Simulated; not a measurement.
# C6Al4Hf3, a composed functional: a self-consistent calculation at fixed positions

Program: an electronic-structure code (development build), plane waves with its own PAW datasets. The cell is a slab in vacuum. It was generated, and needn't be a real material.

## Input

Lengths are in Å, energies in eV and positions fractional. Keys for the starting density, mixing and convergence are left out.

```yaml
crystal:
  lattice:
    - [16.446894, 0.0, 0.0]
    - [-0.482741, 3.358377, 0.0]
    - [0.0, 0.0, 19.62755994]
  atoms:
    - { symbol: C, position: [0.991653, 0.344657, 0.53514373] }
    - { symbol: Al, position: [0.606542, 0.653385, 0.46741738] }
    - { symbol: C, position: [0.158145, 0.443969, 0.44641077] }
    - { symbol: Hf, position: [0.746686, 0.197457, 0.51924643] }
    - { symbol: C, position: [0.65077, 0.649951, 0.56693547] }
    - { symbol: Al, position: [0.344926, 0.562143, 0.45610237] }
    - { symbol: C, position: [0.822659, 0.778974, 0.48061859] }
    - { symbol: C, position: [0.488321, 0.600553, 0.46154125] }
    - { symbol: Al, position: [0.216046, 0.436576, 0.54246521] }
    - { symbol: C, position: [0.333404, 0.491821, 0.55336234] }
    - { symbol: Al, position: [0.459242, 0.560042, 0.55974898] }
    - { symbol: Hf, position: [0.913302, 0.315345, 0.43306453] }
    - { symbol: Hf, position: [0.074911, 0.881174, 0.49212099] }
kpoints:
  mp_grid: { grid: [2, 5, 1], shift: [0.0, 0.0, 0.0] }
magnetization:
  spin_polarized: false
scf:
  occupations: { method: fermi_dirac }
  lower_state_search: "off"
hamiltonian:
  pseudopotentials: { kind: paw }
  xc: { exchange: { slater: 0.14, pbe: 0.86 }, correlation: pbe }
efield:
  axis: 3
  dipole_correction: true
  amplitude: 0.226
basis:
  ecutwfc: 420
```

## Result

- Free energy: -50629.3677 eV per cell, -3894.5667 eV per atom (its zero depends on the PAW datasets)
- Energy extrapolated to zero smearing: -50629.2203 eV per cell
- Valence electrons: 114
- k-points at the start of the run: 6
- Spin: not polarised

Electrons near each atom are the smooth valence density's integral over a sphere (radii in Å: C 1.06, Al 1.40, Hf 1.40). The spheres may overlap, only waves up to 11 Å⁻¹ are summed, and the values aren't ionic charges.

| Atom | Electrons |
|---|---|
| C 1 | 3.40 |
| Al 2 | 2.28 |
| C 3 | 3.41 |
| Hf 4 | 23.94 |
| C 5 | 3.32 |
| Al 6 | 2.07 |
| C 7 | 3.64 |
| C 8 | 3.51 |
| Al 9 | 2.28 |
| C 10 | 3.66 |
| Al 11 | 2.13 |
| Hf 12 | 23.80 |
| Hf 13 | 23.98 |

Long-wave Fourier components of the smooth valence density, as its integral over the cell times exp(-iG·r), in electrons:

| h k l | d, Å | Re | Im |
|---|---|---|---|
| 0 0 1 | 19.628 | -108 | -7.20 |
| 1 0 0 | 16.280 | 37.8 | 23.0 |
| 1 0 1 | 12.530 | -34.7 | -32.4 |
| 1 0 -1 | 12.530 | -37.4 | -11.3 |
| 0 0 2 | 9.814 | 93.0 | 12.6 |
| 1 0 2 | 8.405 | 29.4 | 37.3 |
| 1 0 -2 | 8.405 | 33.2 | -0.13 |
| 2 0 0 | 8.140 | 1.44 | 1.01 |
| 2 0 1 | 7.519 | 6.63 | -7.62 |
| 2 0 -1 | 7.519 | -8.05 | 8.73 |
| 0 0 3 | 6.543 | -71.8 | -15.0 |
| 2 0 2 | 6.265 | -14.1 | 10.2 |
| 2 0 -2 | 6.265 | 11.6 | -19.9 |
| 1 0 3 | 6.071 | -23.3 | -36.8 |

This state isn't known to be the ground state.
